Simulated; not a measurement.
# KNbO3AgNMn3, r2SCAN: a self-consistent calculation at fixed positions

Program: an electronic-structure code (development build), plane waves with its own PAW datasets. The cell is a stack of two films. It was generated, and needn't be a real material.

## Input

Lengths are in Å, energies in eV and positions fractional. Keys for the starting density, mixing and convergence are left out.

```yaml
crystal:
  lattice:
    - [3.968046, 0.005744, 0.02521]
    - [0.002236, 4.067696, 0.01067]
    - [0.054487, 0.023027, 8.207976]
  atoms:
    - { symbol: K, position: [0.797151, 0.608159, 0.112261], spin: 0.0 }
    - { symbol: Nb, position: [0.296711, 0.109167, 0.345486], spin: 1.0 }
    - { symbol: O, position: [0.306215, 0.077437, 0.113893], spin: 0.0 }
    - { symbol: O, position: [0.797924, 0.085022, 0.343273], spin: 0.0 }
    - { symbol: O, position: [0.303547, 0.577833, 0.340005], spin: 0.0 }
    - { symbol: Ag, position: [0.187628, 0.806181, 0.585183], spin: 0.0 }
    - { symbol: "N", position: [0.677451, 0.308704, 0.810924], spin: 0.0 }
    - { symbol: Mn, position: [0.180771, 0.295796, 0.819913], spin: -4.5 }
    - { symbol: Mn, position: [0.671899, 0.804989, 0.820408], spin: 4.5 }
    - { symbol: Mn, position: [0.680066, 0.299926, 0.585622], spin: -4.5 }
kpoints:
  mp_grid: { grid: [5, 5, 3], shift: [0.0, 0.0, 0.0] }
magnetization:
  spin_polarized: true
scf:
  occupations: { method: tetrahedron }
hamiltonian:
  pseudopotentials: { kind: paw }
  xc: r2scan
basis:
  ecutwfc: 500
```

## Result

- Free energy: -27514.7118 eV per cell, -2751.4712 eV per atom (its zero depends on the PAW datasets)
- Valence electrons: 109
- k-points at the start of the run: 38
- Spin: collinear
- Total spin moment of the cell: about -3.2 μB

Electrons near each atom are the smooth valence density's integral over a sphere (radii in Å: K 1.40, Nb 1.40, O 0.95, Ag 1.40, N 1.02, Mn 1.40). The spheres may overlap, only waves up to 11 Å⁻¹ are summed, and the values aren't ionic charges. The spin moments are the program's own, from other spheres that don't overlap.

| Atom | Electrons | Spin moment, μB |
|---|---|---|
| K 1 | 7.97 | 0.01 |
| Nb 2 | 12.23 | 0.10 |
| O 3 | 5.67 | 0.03 |
| O 4 | 5.81 | 0.01 |
| O 5 | 5.78 | -0.03 |
| Ag 6 | 18.45 | -0.02 |
| N 7 | 5.12 | 0.03 |
| Mn 8 | 14.53 | -3.38 |
| Mn 9 | 14.47 | 3.44 |
| Mn 10 | 14.74 | -2.90 |

Long-wave Fourier components of the smooth valence density, as its integral over the cell times exp(-iG·r), in electrons:

| h k l | d, Å | Re | Im |
|---|---|---|---|
| 0 0 1 | 8.207 | -16.0 | 17.9 |
| 0 0 2 | 4.104 | -11.1 | 3.53 |
| 0 1 0 | 4.068 | 7.05 | -5.62 |
| 1 0 0 | 3.968 | -4.42 | -6.68 |
| 0 1 1 | 3.652 | -6.31 | -4.39 |
| 0 1 -1 | 3.637 | -4.04 | 5.50 |
| 1 0 1 | 3.591 | -7.23 | 8.75 |
| 1 0 -1 | 3.554 | 7.19 | 8.15 |
| 0 1 2 | 2.897 | 8.31 | 7.94 |
| 0 1 -2 | 2.881 | -9.19 | 1.89 |
| 1 0 2 | 2.871 | 4.44 | -3.98 |
| 1 1 0 | 2.843 | -0.51 | -4.13 |
| 1 -1 0 | 2.837 | -1.12 | -9.59 |
| 1 0 -2 | 2.834 | 0.08 | 2.83 |

A later search on this cell and these settings reached a state 4.3 meV per atom lower, so the state above isn't the ground state.
